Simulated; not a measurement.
# Zr2In2Au4, PBE: a self-consistent calculation at fixed positions

Program: an electronic-structure code (development build), plane waves with its own PAW datasets. The cell is strained, with displaced atoms. It was generated, and needn't be a real material.

## Input

Lengths are in Å, energies in eV and positions fractional. Keys for the starting density, mixing and convergence are left out.

```yaml
crystal:
  lattice:
    - [-6.788211, 3.432663, 3.393038]
    - [3.329048, -0.057863, 3.320787]
    - [3.315153, 3.318725, -0.043967]
  atoms:
    - { symbol: Zr, position: [0.248182, 0.738984, 0.747567] }
    - { symbol: Zr, position: [0.750585, 0.251068, 0.251721] }
    - { symbol: In, position: [0.991014, 0.983417, 0.995501] }
    - { symbol: In, position: [0.487351, 0.489647, 0.511639] }
    - { symbol: Au, position: [0.127782, 0.368561, 0.383463] }
    - { symbol: Au, position: [0.617551, 0.87144, 0.881006] }
    - { symbol: Au, position: [0.380807, 0.130013, 0.13905] }
    - { symbol: Au, position: [0.869719, 0.619114, 0.628765] }
kpoints:
  mp_grid: { grid: [3, 5, 5], shift: [0.5, 0.0, 0.0] }
magnetization:
  spin_polarized: false
scf:
  occupations: { method: fermi_dirac }
  lower_state_search: "off"
hamiltonian:
  pseudopotentials: { kind: paw }
  xc: pbe
basis:
  ecutwfc: 420
```

## Result

- Free energy: -72164.1439 eV per cell, -9020.5180 eV per atom (its zero depends on the PAW datasets)
- Energy extrapolated to zero smearing: -72164.0947 eV per cell
- Valence electrons: 126
- k-points at the start of the run: 38
- Spin: not polarised

Electrons near each atom are the smooth valence density's integral over a sphere (radii in Å: Zr 1.40, In 1.40, Au 1.40). The spheres may overlap, only waves up to 11 Å⁻¹ are summed, and the values aren't ionic charges.

| Atom | Electrons |
|---|---|
| Zr 1 | 9.99 |
| Zr 2 | 9.98 |
| In 3 | 11.56 |
| In 4 | 11.59 |
| Au 5 | 18.00 |
| Au 6 | 17.98 |
| Au 7 | 18.00 |
| Au 8 | 17.99 |

Long-wave Fourier components of the smooth valence density, as its integral over the cell times exp(-iG·r), in electrons:

| h k l | d, Å | Re | Im |
|---|---|---|---|
| 1 0 0 | 7.839 | -1.47 | -0.21 |
| 0 1 0 | 4.042 | -1.14 | -0.53 |
| 0 0 1 | 4.040 | -1.03 | 0.50 |
| 1 -1 -1 | 3.998 | 0.61 | -0.21 |
| 2 0 0 | 3.919 | 3.88 | 2.39 |
| 1 -1 0 | 3.897 | 3.49 | 0.09 |
| 1 0 -1 | 3.876 | 2.88 | 1.62 |
| 0 1 1 | 3.809 | 2.05 | 0.71 |
| 1 0 1 | 3.361 | -21.4 | 3.12 |
| 2 -1 -1 | 3.357 | -21.5 | -1.55 |
| 1 1 0 | 3.349 | -21.6 | 1.77 |
| 2 -1 0 | 3.116 | 2.19 | -1.33 |
| 2 0 -1 | 3.095 | 1.80 | -1.35 |
| 1 1 1 | 3.045 | 1.49 | 1.96 |

This state isn't known to be the ground state.
